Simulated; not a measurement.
# Ru4Tl4Mg3Sr3, PBE: a self-consistent calculation at fixed positions

Program: an electronic-structure code (development build), plane waves with its own PAW datasets. The cell is a stack of two films. It was generated, and needn't be a real material.

## Input

Lengths are in Å, energies in eV and positions fractional. Keys for the starting density, mixing and convergence are left out.

```yaml
crystal:
  lattice:
    - [3.888685, 0.008587, 0.019266]
    - [0.008587, 3.899781, 0.021309]
    - [0.114215, 0.126328, 23.010604]
  atoms:
    - { symbol: Ru, position: [0.392166, 0.196338, 0.061539], spin: 2.0 }
    - { symbol: Ru, position: [0.906283, 0.717701, 0.175137], spin: -2.0 }
    - { symbol: Ru, position: [0.419988, 0.21494, 0.309122], spin: 2.0 }
    - { symbol: Ru, position: [0.973315, 0.658859, 0.409317], spin: -2.0 }
    - { symbol: Tl, position: [0.976646, 0.682095, 0.054251] }
    - { symbol: Tl, position: [0.48294, 0.190329, 0.170822] }
    - { symbol: Tl, position: [0.992101, 0.680916, 0.297529] }
    - { symbol: Tl, position: [0.427977, 0.206495, 0.418088] }
    - { symbol: Mg, position: [0.338254, 0.769164, 0.538823] }
    - { symbol: Mg, position: [0.271168, 0.787304, 0.709781] }
    - { symbol: Mg, position: [0.26549, 0.84832, 0.872373] }
    - { symbol: Sr, position: [0.81228, 0.308058, 0.615473] }
    - { symbol: Sr, position: [0.839277, 0.341685, 0.779723] }
    - { symbol: Sr, position: [0.875422, 0.273229, 0.955754] }
kpoints:
  mp_grid: { grid: [5, 5, 1], shift: [0.0, 0.5, 0.0] }
magnetization:
  spin_polarized: true
scf:
  occupations: { method: fermi_dirac }
hamiltonian:
  pseudopotentials: { kind: paw }
  xc: pbe
basis:
  ecutwfc: 420
```

## Result

- Free energy: -85683.8466 eV per cell, -6120.2748 eV per atom (its zero depends on the PAW datasets)
- Energy extrapolated to zero smearing: -85683.5702 eV per cell
- Valence electrons: 176
- k-points at the start of the run: 13
- Spin: collinear
- Total spin moment of the cell: about -2.2 μB

Electrons near each atom are the smooth valence density's integral over a sphere (radii in Å: Ru 1.40, Tl 1.40, Mg 1.40, Sr 1.40). The spheres may overlap, only waves up to 11 Å⁻¹ are summed, and the values aren't ionic charges. The spin moments are the program's own, from other spheres that don't overlap.

| Atom | Electrons | Spin moment, μB |
|---|---|---|
| Ru 1 | 15.18 | 0.06 |
| Ru 2 | 15.02 | -0.56 |
| Ru 3 | 15.07 | -0.72 |
| Ru 4 | 15.01 | -0.69 |
| Tl 5 | 11.61 | 0.00 |
| Tl 6 | 11.57 | 0.00 |
| Tl 7 | 11.58 | 0.00 |
| Tl 8 | 11.57 | 0.00 |
| Mg 9 | 8.83 | 0.00 |
| Mg 10 | 8.97 | 0.00 |
| Mg 11 | 8.92 | 0.00 |
| Sr 12 | 8.10 | 0.00 |
| Sr 13 | 8.14 | 0.00 |
| Sr 14 | 8.19 | 0.00 |

Long-wave Fourier components of the smooth valence density, as its integral over the cell times exp(-iG·r), in electrons:

| h k l | d, Å | Re | Im |
|---|---|---|---|
| 0 0 1 | 23.009 | 4.76 | -39.6 |
| 0 0 2 | 11.504 | -3.85 | 0.11 |
| 0 0 3 | 7.670 | 8.57 | -20.9 |
| 0 0 4 | 5.752 | -12.5 | -5.66 |
| 0 0 5 | 4.602 | 4.17 | 0.50 |
| 0 1 0 | 3.900 | -2.93 | 3.50 |
| 1 0 0 | 3.889 | 6.49 | -15.2 |
| 0 1 1 | 3.852 | 1.96 | -5.25 |
| 1 0 1 | 3.840 | 6.88 | 5.84 |
| 0 1 -1 | 3.838 | 10.1 | -11.0 |
| 0 0 6 | 3.835 | -6.99 | -13.1 |
| 1 0 -1 | 3.828 | 2.68 | 2.78 |
| 0 1 2 | 3.705 | 2.04 | -5.03 |
| 1 0 2 | 3.695 | 5.76 | 0.72 |

This state isn't known to be the ground state.
